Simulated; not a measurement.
# Y2H6, a composed functional: a self-consistent calculation at fixed positions

Program: an electronic-structure code (development build), plane waves with its own PAW datasets. The cell is a known structure type with other elements put in, then strained and with its atoms displaced. It was generated, and needn't be a real material.

## Input

Lengths are in Å, energies in eV and positions fractional. Keys for the starting density, mixing and convergence are left out.

```yaml
crystal:
  lattice:
    - [2.486144, 4.297054, 0.022698]
    - [-2.420818, 4.259338, 0.045508]
    - [-0.041947, -2.817307, 4.318739]
  atoms:
    - { symbol: "Y", position: [0.926469, 0.979183, 0.993] }
    - { symbol: "Y", position: [0.468284, 0.522408, 0.483946] }
    - { symbol: H, position: [0.887137, 0.621877, 0.796932] }
    - { symbol: H, position: [0.233188, 0.889998, 0.727833] }
    - { symbol: H, position: [0.57256, 0.27065, 0.737068] }
    - { symbol: H, position: [0.143478, 0.429722, 0.291685] }
    - { symbol: H, position: [0.771357, 0.085579, 0.22103] }
    - { symbol: H, position: [0.36688, 0.786147, 0.280822] }
kpoints:
  mp_grid: { grid: [3, 3, 3], shift: [0, 0, 0] }
magnetization:
  spin_polarized: false
scf:
  occupations: { method: fermi_dirac }
hamiltonian:
  pseudopotentials: { kind: paw }
  xc: { preset: r2scan0, exx: 0.093 }
basis:
  ecutwfc: 500
```

## Result

The hybrid ran on the mesh above. Its free energy and density were then corrected to a 5×5×4 mesh, by adding the change that an r2SCAN run showed between the two meshes.

- Free energy: -7810.8729 eV per cell, -976.3591 eV per atom (its zero depends on the PAW datasets)
- Valence electrons: 28
- k-points at the start of the run: 14
- Spin: not polarised

Electrons near each atom are the smooth valence density's integral over a sphere (radii in Å: Y 1.40, H 0.66). The spheres may overlap, only waves up to 11 Å⁻¹ are summed, and the values aren't ionic charges.

| Atom | Electrons |
|---|---|
| Y 1 | 9.46 |
| Y 2 | 9.32 |
| H 3 | 0.84 |
| H 4 | 0.73 |
| H 5 | 0.76 |
| H 6 | 0.81 |
| H 7 | 0.94 |
| H 8 | 0.80 |

Long-wave Fourier components of the smooth valence density, as the integral over the cell of the density times exp(-iG·r), in electrons:

| h k l | d, Å | Re | Im |
|---|---|---|---|
| 0 0 1 | 4.341 | -0.18 | -0.37 |
| 1 0 0 | 4.070 | -0.49 | 1.29 |
| 1 1 -1 | 4.045 | -1.37 | 4.04 |
| 0 1 0 | 4.041 | 0.11 | 2.17 |
| 1 1 0 | 3.602 | 12.0 | 4.33 |
| 1 0 -1 | 3.580 | 12.8 | 3.99 |
| 0 1 -1 | 3.520 | 12.4 | -0.61 |
| 0 1 1 | 2.600 | 8.66 | 0.39 |
| 1 0 1 | 2.592 | 7.90 | 4.01 |
| 1 1 -2 | 2.571 | 7.52 | 1.94 |
| 2 1 -1 | 2.482 | 3.86 | 4.24 |
| 1 -1 0 | 2.453 | 6.00 | 2.40 |
| 1 2 -1 | 2.449 | 5.58 | 2.04 |
| 1 1 1 | 2.241 | -0.65 | 1.63 |

This state isn't known to be the ground state.
